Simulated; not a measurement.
# OC2NH5, r2SCAN: a self-consistent calculation at fixed positions

Program: an electronic-structure code (development build), plane waves with its own PAW datasets. The system is an isolated atom, molecule or cluster in a periodic box.

## Input

Lengths are in Å, energies in eV and positions fractional. Keys for the starting density, mixing and convergence are left out.

```yaml
crystal:
  lattice:
    - [10.634992, 0.0, 0.0]
    - [0.0, 10.571352, 0.0]
    - [0.0, 0.0, 11.998998]
  atoms:
    - { symbol: O, position: [0.568371313, 0.497036752, 0.643430369] }
    - { symbol: C, position: [0.466259201, 0.479017171, 0.562613592] }
    - { symbol: C, position: [0.500721299, 0.55049661, 0.459870231] }
    - { symbol: "N", position: [0.59822046, 0.534552024, 0.406182307] }
    - { symbol: H, position: [0.563204508, 0.589564145, 0.663607289] }
    - { symbol: H, position: [0.45938458, 0.381822067, 0.542269704] }
    - { symbol: H, position: [0.379537262, 0.509443449, 0.598896776] }
    - { symbol: H, position: [0.429904459, 0.618177933, 0.426513428] }
    - { symbol: H, position: [0.620462738, 0.593244713, 0.336392711] }
kpoints:
  mp_grid: { grid: [1, 1, 1], shift: [0.0, 0.0, 0.0] }
magnetization:
  spin_polarized: false
scf:
  occupations: { method: cold, width: 0.0216 }
  lower_state_search: "off"
hamiltonian:
  pseudopotentials: { kind: paw }
  xc: r2scan
basis:
  ecutwfc: 500
```

## Result

- Free energy: -1535.0030 eV per cell, -170.5559 eV per atom (its zero depends on the PAW datasets)
- Energy extrapolated to zero smearing: -1535.0030 eV per cell
- Valence electrons: 24
- k-points at the start of the run: 1
- Spin: not polarised

Electrons near each atom are the smooth valence density's integral over a sphere (radii in Å: O 0.95, C 1.06, N 1.02, H 0.66). The spheres may overlap, only waves up to 11 Å⁻¹ are summed, and the values aren't ionic charges.

| Atom | Electrons |
|---|---|
| O 1 | 5.89 |
| C 2 | 4.79 |
| C 3 | 4.96 |
| N 4 | 5.43 |
| H 5 | 0.96 |
| H 6 | 0.92 |
| H 7 | 0.92 |
| H 8 | 0.86 |
| H 9 | 0.87 |

Long-wave Fourier components of the smooth valence density, as its integral over the cell times exp(-iG·r), in electrons:

| h k l | d, Å | Re | Im |
|---|---|---|---|
| 0 0 1 | 11.999 | -18.6 | 2.83 |
| 1 0 0 | 10.635 | -20.8 | 4.39 |
| 0 1 0 | 10.571 | -22.1 | 2.49 |
| 1 0 1 | 7.959 | 16.6 | -5.50 |
| 1 0 -1 | 7.959 | 15.8 | 0.16 |
| 0 1 1 | 7.932 | 18.7 | -4.82 |
| 0 1 -1 | 7.932 | 15.5 | 1.03 |
| 1 1 0 | 7.497 | 18.2 | -6.27 |
| 1 -1 0 | 7.497 | 20.0 | -2.17 |
| 1 1 1 | 6.358 | -15.9 | 7.37 |
| 1 1 -1 | 6.358 | -12.6 | 1.00 |
| 1 -1 1 | 6.358 | -14.5 | 3.62 |
| 1 -1 -1 | 6.358 | -16.5 | -1.53 |
| 0 0 2 | 6.000 | 6.77 | -2.48 |

This state isn't known to be the ground state.
